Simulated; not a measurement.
# Fe3Sn3Cu6S12, r2SCAN: a self-consistent calculation at fixed positions

Program: an electronic-structure code (development build), plane waves with its own PAW datasets. The cell is a slab in vacuum. It was generated, and needn't be a real material.

## Input

Lengths are in Å, energies in eV and positions fractional. Keys for the starting density, mixing and convergence are left out.

```yaml
crystal:
  lattice:
    - [6.271323, 0.0, 0.0]
    - [1.899929, 4.829231, 0.0]
    - [0.0, 0.0, 24.275507]
  atoms:
    - { symbol: Fe, position: [0.365799, 0.820605, 0.195491], spin: 4.0 }
    - { symbol: Fe, position: [0.746637, 0.647763, 0.404838], spin: 4.0 }
    - { symbol: Fe, position: [0.122909, 0.458747, 0.613721], spin: 4.0 }
    - { symbol: Sn, position: [0.170007, 0.412209, 0.093172], spin: 0.0 }
    - { symbol: Sn, position: [0.532192, 0.248645, 0.296779], spin: 0.0 }
    - { symbol: Sn, position: [0.928839, 0.084286, 0.507843], spin: 0.0 }
    - { symbol: Cu, position: [0.777628, 0.111282, 0.143323], spin: 1.0 }
    - { symbol: Cu, position: [0.154504, 0.95653, 0.350499], spin: 1.0 }
    - { symbol: Cu, position: [0.534519, 0.743635, 0.562269], spin: 1.0 }
    - { symbol: Cu, position: [0.549699, 0.70735, 0.039728], spin: 1.0 }
    - { symbol: Cu, position: [0.973698, 0.532455, 0.241924], spin: 1.0 }
    - { symbol: Cu, position: [0.333022, 0.345163, 0.454084], spin: 1.0 }
    - { symbol: S, position: [0.855185, 0.297697, 0.068991], spin: 0.0 }
    - { symbol: S, position: [0.236045, 0.110374, 0.279229], spin: 0.0 }
    - { symbol: S, position: [0.637958, 0.954384, 0.48514], spin: 0.0 }
    - { symbol: S, position: [0.280262, 0.579197, 0.011953], spin: 0.0 }
    - { symbol: S, position: [0.695074, 0.432559, 0.219378], spin: 0.0 }
    - { symbol: S, position: [0.071497, 0.254147, 0.429214], spin: 0.0 }
    - { symbol: S, position: [0.071295, 0.735224, 0.168711], spin: 0.0 }
    - { symbol: S, position: [0.448342, 0.549787, 0.377942], spin: 0.0 }
    - { symbol: S, position: [0.807785, 0.379975, 0.591505], spin: 0.0 }
    - { symbol: S, position: [0.462591, 0.011046, 0.117302], spin: 0.0 }
    - { symbol: S, position: [0.887432, 0.815689, 0.327056], spin: 0.0 }
    - { symbol: S, position: [0.234584, 0.666417, 0.533947], spin: 0.0 }
kpoints:
  mp_grid: { grid: [3, 4, 1], shift: [0.0, 0.5, 0.0] }
magnetization:
  spin_polarized: true
scf:
  occupations: { method: gaussian, width: 0.059 }
hamiltonian:
  pseudopotentials: { kind: paw }
  xc: r2scan
basis:
  ecutwfc: 500
```

## Result

- Free energy: -82234.7080 eV per cell, -3426.4462 eV per atom (its zero depends on the PAW datasets)
- Energy extrapolated to zero smearing: -82234.7007 eV per cell
- Valence electrons: 276
- k-points at the start of the run: 6
- Spin: collinear

Electrons near each atom are the smooth valence density's integral over a sphere (radii in Å: Fe 1.40, Sn 1.40, Cu 1.40, S 1.32). The spheres may overlap, only waves up to 11 Å⁻¹ are summed, and the values aren't ionic charges. The spin moments are the program's own, from other spheres that don't overlap.

| Atom | Electrons | Spin moment, μB |
|---|---|---|
| Fe 1 | 15.54 | 3.08 |
| Fe 2 | 15.45 | 3.18 |
| Fe 3 | 15.12 | 2.92 |
| Sn 4 | 12.55 | 0.00 |
| Sn 5 | 12.35 | 0.00 |
| Sn 6 | 12.49 | 0.00 |
| Cu 7 | 18.85 | 0.00 |
| Cu 8 | 19.12 | 0.07 |
| Cu 9 | 18.75 | 0.03 |
| Cu 10 | 18.51 | -0.19 |
| Cu 11 | 18.89 | 0.06 |
| Cu 12 | 19.00 | 0.05 |
| S 13 | 5.45 | -0.05 |
| S 14 | 5.71 | 0.03 |
| S 15 | 5.57 | 0.03 |
| S 16 | 5.37 | -0.09 |
| S 17 | 5.58 | 0.04 |
| S 18 | 5.77 | 0.04 |
| S 19 | 5.66 | 0.05 |
| S 20 | 5.54 | 0.06 |
| S 21 | 5.49 | 0.01 |
| S 22 | 5.57 | 0.03 |
| S 23 | 5.48 | 0.06 |
| S 24 | 5.52 | 0.02 |

Long-wave Fourier components of the smooth valence density, as the integral over the cell of the density times exp(-iG·r), in electrons:

| h k l | d, Å | Re | Im |
|---|---|---|---|
| 0 0 1 | 24.276 | -52.2 | -117 |
| 0 0 2 | 12.138 | 30.1 | -38.6 |
| 0 0 3 | 8.092 | -17.0 | -4.64 |
| 0 0 4 | 6.069 | -8.92 | -24.7 |
| 1 0 0 | 5.836 | -3.98 | -11.0 |
| 1 0 1 | 5.674 | -9.97 | 6.24 |
| 1 0 -1 | 5.674 | -8.50 | 15.4 |
| 1 0 2 | 5.260 | -16.8 | 2.60 |
| 1 0 -2 | 5.260 | -35.0 | -2.11 |
| 0 0 5 | 4.855 | 20.1 | -5.35 |
| 0 1 0 | 4.829 | -22.9 | 14.4 |
| 0 1 1 | 4.736 | 4.44 | -4.74 |
| 0 1 -1 | 4.736 | 4.11 | 14.4 |
| 1 0 3 | 4.733 | 2.42 | -3.05 |

This state isn't known to be the ground state.
